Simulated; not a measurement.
# O9BaTa2Bi2, r2SCAN: a self-consistent calculation at fixed positions

Program: an electronic-structure code (development build), plane waves with its own PAW datasets. The cell matches entry 1526608 of the Crystallography Open Database, at 1.042 times its volume per atom.

## Input

Lengths are in Å, energies in eV and positions fractional. Keys for the starting density, mixing and convergence are left out.

```yaml
crystal:
  lattice:
    - [0.0, 3.981248, 0.0]
    - [3.981248, 0.0, 0.0]
    - [1.990624, 1.990624, -12.971678]
  atoms:
    - { symbol: O, position: [0.34032, 0.34032, 0.31936] }
    - { symbol: O, position: [0.65968, 0.65968, 0.68064] }
    - { symbol: Ba, position: [0.0, 0.0, 0.0] }
    - { symbol: Ta, position: [0.412, 0.412, 0.176] }
    - { symbol: Ta, position: [0.588, 0.588, 0.824] }
    - { symbol: O, position: [0.5, 0.5, 0.0] }
    - { symbol: O, position: [0.75, 0.25, 0.5] }
    - { symbol: O, position: [0.25, 0.75, 0.5] }
    - { symbol: O, position: [0.92127, 0.42127, 0.15746] }
    - { symbol: O, position: [0.42127, 0.92127, 0.15746] }
    - { symbol: O, position: [0.07873, 0.57873, 0.84254] }
    - { symbol: O, position: [0.57873, 0.07873, 0.84254] }
    - { symbol: Bi, position: [0.20187, 0.20187, 0.59626] }
    - { symbol: Bi, position: [0.79813, 0.79813, 0.40374] }
kpoints:
  mp_grid: { grid: [5, 5, 2], shift: [0.0, 0.0, 0.5] }
magnetization:
  spin_polarized: false
scf:
  occupations: { method: gaussian, width: 0.2573 }
  lower_state_search: "off"
hamiltonian:
  pseudopotentials: { kind: paw }
  xc: r2scan
basis:
  ecutwfc: 500
```

## Result

- Free energy: -55804.4387 eV per cell, -3986.0313 eV per atom (its zero depends on the PAW datasets)
- Energy extrapolated to zero smearing: -55804.4387 eV per cell
- Valence electrons: 120
- k-points at the start of the run: 15
- Spin: not polarised

Electrons near each atom are the smooth valence density's integral over a sphere (radii in Å: O 0.95, Ba 1.40, Ta 1.40, Bi 1.40). The spheres may overlap, only waves up to 11 Å⁻¹ are summed, and the values aren't ionic charges.

| Atom | Electrons |
|---|---|
| O 1 | 5.71 |
| O 2 | 5.71 |
| Ba 3 | 7.43 |
| Ta 4 | 11.75 |
| Ta 5 | 11.75 |
| O 6 | 5.70 |
| O 7 | 5.66 |
| O 8 | 5.66 |
| O 9 | 5.80 |
| O 10 | 5.80 |
| O 11 | 5.80 |
| O 12 | 5.80 |
| Bi 13 | 12.46 |
| Bi 14 | 12.46 |

Long-wave Fourier components of the smooth valence density, as its integral over the cell times exp(-iG·r), in electrons:

| h k l | d, Å | Re | Im |
|---|---|---|---|
| 0 0 1 | 12.972 | -0.91 | 0.00 |
| 0 0 2 | 6.486 | 4.35 | 0.00 |
| 0 0 3 | 4.324 | -22.3 | 0.00 |
| 0 1 0 | 3.935 | -13.8 | 0.00 |
| 0 1 1 | 3.935 | -13.8 | 0.00 |
| 1 0 0 | 3.935 | -13.8 | 0.00 |
| 1 0 1 | 3.935 | -13.8 | 0.00 |
| 0 1 2 | 3.616 | -3.61 | 0.00 |
| 0 1 -1 | 3.616 | -3.61 | 0.00 |
| 1 0 2 | 3.616 | -3.61 | 0.00 |
| 1 0 -1 | 3.616 | -3.61 | 0.00 |
| 0 0 4 | 3.243 | -13.0 | 0.00 |
| 0 1 3 | 3.159 | 25.1 | 0.00 |
| 0 1 -2 | 3.159 | 25.1 | 0.00 |

This state isn't known to be the ground state.
